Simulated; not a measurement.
# Pt2Li2Pr2, PBE: a self-consistent calculation at fixed positions

Program: an electronic-structure code (development build), plane waves with its own PAW datasets. The cell is a known structure type with other elements put in, at an estimated volume. It was generated, and needn't be a real material.

## Input

Lengths are in Å, energies in eV and positions fractional. Keys for the starting density, mixing and convergence are left out.

```yaml
crystal:
  lattice:
    - [4.3547472, 0.0, 0.0]
    - [0.0, 4.3547472, 0.0]
    - [0.0, 0.0, 7.02943991]
  atoms:
    - { symbol: Pt, position: [0.0, 0.0, 0.0] }
    - { symbol: Pt, position: [0.5, 0.5, 0.0] }
    - { symbol: Li, position: [0.5, 0.0, 0.6539] }
    - { symbol: Li, position: [0.0, 0.5, 0.3461] }
    - { symbol: Pr, position: [0.5, 0.0, 0.2234] }
    - { symbol: Pr, position: [0.0, 0.5, 0.7766] }
kpoints:
  mp_grid: { grid: [4, 4, 3], shift: [0.5, 0.5, 0.5] }
magnetization:
  spin_polarized: true
scf:
  occupations: { method: fermi_dirac }
hamiltonian:
  pseudopotentials: { kind: paw }
  xc: pbe
basis:
  ecutwfc: 420
```

## Result

- Free energy: -39325.4458 eV per cell, -6554.2410 eV per atom (its zero depends on the PAW datasets)
- Energy extrapolated to zero smearing: -39325.2248 eV per cell
- Valence electrons: 68
- k-points at the start of the run: 24 (the crystal's symmetry wasn't imposed)
- Spin: collinear
- Total spin moment of the cell: about 4.5 μB

Electrons near each atom are the smooth valence density's integral over a sphere (radii in Å: Pt 1.40, Li 1.40, Pr 1.40). The spheres may overlap, only waves up to 11 Å⁻¹ are summed, and the values aren't ionic charges. The spin moments are the program's own, from other spheres that don't overlap.

| Atom | Electrons | Spin moment, μB |
|---|---|---|
| Pt 1 | 17.21 | -0.08 |
| Pt 2 | 17.21 | -0.08 |
| Li 3 | 2.55 | 0.05 |
| Li 4 | 2.55 | 0.05 |
| Pr 5 | 10.75 | 1.97 |
| Pr 6 | 10.75 | 1.97 |

Long-wave Fourier components of the smooth valence density, as its integral over the cell times exp(-iG·r), in electrons:

| h k l | d, Å | Re | Im |
|---|---|---|---|
| 0 0 1 | 7.029 | 33.4 | 0.00 |
| 0 1 1 | 3.702 | 0.00 | -11.0 |
| 0 1 -1 | 3.702 | 0.00 | 11.0 |
| 1 0 1 | 3.702 | 0.00 | 11.0 |
| 1 0 -1 | 3.702 | 0.00 | -11.0 |
| 0 0 2 | 3.515 | 10.6 | 0.00 |
| 1 1 0 | 3.079 | 6.99 | 0.00 |
| 1 -1 0 | 3.079 | 6.99 | 0.00 |
| 1 1 1 | 2.821 | 20.6 | 0.00 |
| 1 1 -1 | 2.821 | 20.6 | 0.00 |
| 1 -1 1 | 2.821 | 20.6 | 0.00 |
| 1 -1 -1 | 2.821 | 20.6 | 0.00 |
| 0 1 2 | 2.735 | 0.00 | -6.48 |
| 0 1 -2 | 2.735 | 0.00 | 6.48 |

This state isn't known to be the ground state. An open f shell has many self-consistent states, and a run often ends in a higher one.
